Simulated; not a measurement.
# NiF3, r2SCAN +U: a self-consistent calculation at fixed positions

Program: an electronic-structure code (development build), plane waves with its own PAW datasets. The cell is a known structure type with other elements put in, at an estimated volume. It was generated, and needn't be a real material.

## Input

Lengths are in Å, energies in eV and positions fractional. Keys for the starting density, mixing and convergence are left out.

```yaml
crystal:
  lattice:
    - [3.73447537, 0.0, 0.0]
    - [0.0, 3.73447537, 0.0]
    - [0.0, 0.0, 3.73447537]
  atoms:
    - { symbol: Ni, position: [0.0, 0.0, 0.0], spin: 3.0 }
    - { symbol: F, position: [0.5, 0.0, 0.0] }
    - { symbol: F, position: [0.0, 0.5, 0.0] }
    - { symbol: F, position: [0.0, 0.0, 0.5] }
kpoints:
  mp_grid: { grid: [5, 5, 5], shift: [0.5, 0.5, 0.5] }
magnetization:
  spin_polarized: true
scf:
  occupations: { method: fermi_dirac }
hamiltonian:
  pseudopotentials: { kind: paw }
  xc: r2scan
  hubbard:
    projectors: all-electron-ortho-atomic
    sites: [{ species: Ni, l: d, u_eff: 2.85 }]
basis:
  ecutwfc: 500
```

## Result

- Free energy: -8272.3609 eV per cell, -2068.0902 eV per atom (its zero depends on the PAW datasets)
- Energy extrapolated to zero smearing: -8272.3524 eV per cell
- Valence electrons: 39
- k-points at the start of the run: 10
- Spin: collinear
- Total spin moment of the cell: about 1.0 μB

Electrons near each atom are the smooth valence density's integral over a sphere (radii in Å: Ni 1.38, F 0.96). The spheres may overlap, only waves up to 11 Å⁻¹ are summed, and the values aren't ionic charges. The spin moments are the program's own, from other spheres that don't overlap.

| Atom | Electrons | Spin moment, μB |
|---|---|---|
| Ni 1 | 18.48 | 1.21 |
| F 2 | 6.74 | -0.09 |
| F 3 | 6.74 | -0.09 |
| F 4 | 6.74 | -0.09 |

Eigenvalues of the Hubbard occupation matrices (spin up; spin down):

- Ni 1 3d: 0.80 0.80 1.00 1.00 1.00; 0.17 0.17 1.00 1.00 1.00

Long-wave Fourier components of the smooth valence density, as the integral over the cell of the density times exp(-iG·r), in electrons:

| h k l | d, Å | Re | Im |
|---|---|---|---|
| 0 0 1 | 3.735 | 20.3 | 0.00 |
| 0 1 0 | 3.735 | 20.3 | 0.00 |
| 1 0 0 | 3.735 | 20.3 | 0.00 |
| 0 1 1 | 2.641 | 7.35 | 0.00 |
| 0 1 -1 | 2.641 | 7.35 | 0.00 |
| 1 0 1 | 2.641 | 7.35 | 0.00 |
| 1 0 -1 | 2.641 | 7.35 | 0.00 |
| 1 1 0 | 2.641 | 7.35 | 0.00 |
| 1 -1 0 | 2.641 | 7.35 | 0.00 |
| 1 1 1 | 2.156 | -1.86 | 0.00 |
| 1 1 -1 | 2.156 | -1.86 | 0.00 |
| 1 -1 1 | 2.156 | -1.86 | 0.00 |
| 1 -1 -1 | 2.156 | -1.86 | 0.00 |
| 0 0 2 | 1.867 | 20.9 | 0.00 |

This state isn't known to be the ground state.
